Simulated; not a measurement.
# Ho8F4, r2SCAN: a self-consistent calculation at fixed positions

Program: an electronic-structure code (development build), plane waves with its own PAW datasets. The cell is a slab in vacuum. It was generated, and needn't be a real material.

## Input

Lengths are in Å, energies in eV and positions fractional. Keys for the starting density, mixing and convergence are left out.

```yaml
crystal:
  lattice:
    - [4.606863, 0.0, 0.0]
    - [-0.07381, 18.555179, 0.0]
    - [0.0, 0.0, 19.49932076]
  atoms:
    - { symbol: Ho, position: [0.251121, 0.578476, 0.51556946] }
    - { symbol: Ho, position: [0.757148, 0.337113, 0.53279769] }
    - { symbol: Ho, position: [0.246776, 0.23825, 0.46121791] }
    - { symbol: Ho, position: [0.749461, 0.98264, 0.47696735] }
    - { symbol: Ho, position: [0.249867, 0.854273, 0.46772602] }
    - { symbol: Ho, position: [0.772841, 0.14116, 0.5532302] }
    - { symbol: Ho, position: [0.257083, 0.415219, 0.43591262] }
    - { symbol: Ho, position: [0.745534, 0.709022, 0.533004] }
    - { symbol: F, position: [0.221072, 0.075329, 0.48229026] }
    - { symbol: F, position: [0.73189, 0.861209, 0.56408738] }
    - { symbol: F, position: [0.26306, 0.709602, 0.43858309] }
    - { symbol: F, position: [0.747417, 0.482495, 0.5164149] }
kpoints:
  mp_grid: { grid: [4, 1, 1], shift: [0.0, 0.0, 0.0] }
magnetization:
  spin_polarized: false
scf:
  occupations: { method: fermi_dirac }
  lower_state_search: standard
hamiltonian:
  pseudopotentials: { kind: paw }
  xc: r2scan
efield:
  axis: 3
  dipole_correction: true
  amplitude: -0.259
basis:
  ecutwfc: 500
```

## Result

- Free energy: -93859.3396 eV per cell, -7821.6116 eV per atom (its zero depends on the PAW datasets)
- Energy extrapolated to zero smearing: -93857.6798 eV per cell
- Valence electrons: 196
- k-points at the start of the run: 3
- Spin: not polarised

Electrons near each atom are the smooth valence density's integral over a sphere (radii in Å: Ho 1.40, F 0.96). The spheres may overlap, only waves up to 11 Å⁻¹ are summed, and the values aren't ionic charges.

| Atom | Electrons |
|---|---|
| Ho 1 | 18.83 |
| Ho 2 | 18.89 |
| Ho 3 | 18.90 |
| Ho 4 | 18.86 |
| Ho 5 | 18.83 |
| Ho 6 | 18.86 |
| Ho 7 | 18.89 |
| Ho 8 | 18.82 |
| F 9 | 6.65 |
| F 10 | 6.64 |
| F 11 | 6.65 |
| F 12 | 6.65 |

Long-wave Fourier components of the smooth valence density, as its integral over the cell times exp(-iG·r), in electrons:

| h k l | d, Å | Re | Im |
|---|---|---|---|
| 0 0 1 | 19.499 | -187 | -2.70 |
| 0 1 0 | 18.555 | -2.30 | -8.22 |
| 0 1 1 | 13.442 | 0.47 | 8.51 |
| 0 1 -1 | 13.442 | 3.34 | 5.80 |
| 0 0 2 | 9.750 | 163 | 4.75 |
| 0 2 0 | 9.278 | -11.9 | 9.21 |
| 0 1 2 | 8.631 | 1.70 | -5.42 |
| 0 1 -2 | 8.631 | -3.48 | -3.20 |
| 0 2 1 | 8.378 | 22.7 | -12.4 |
| 0 2 -1 | 8.378 | -1.26 | -3.80 |
| 0 2 2 | 6.721 | -29.3 | 12.8 |
| 0 2 -2 | 6.721 | 14.3 | -2.76 |
| 0 0 3 | 6.500 | -129 | -5.60 |
| 0 3 0 | 6.185 | 4.06 | -1.74 |

This state isn't known to be the ground state.
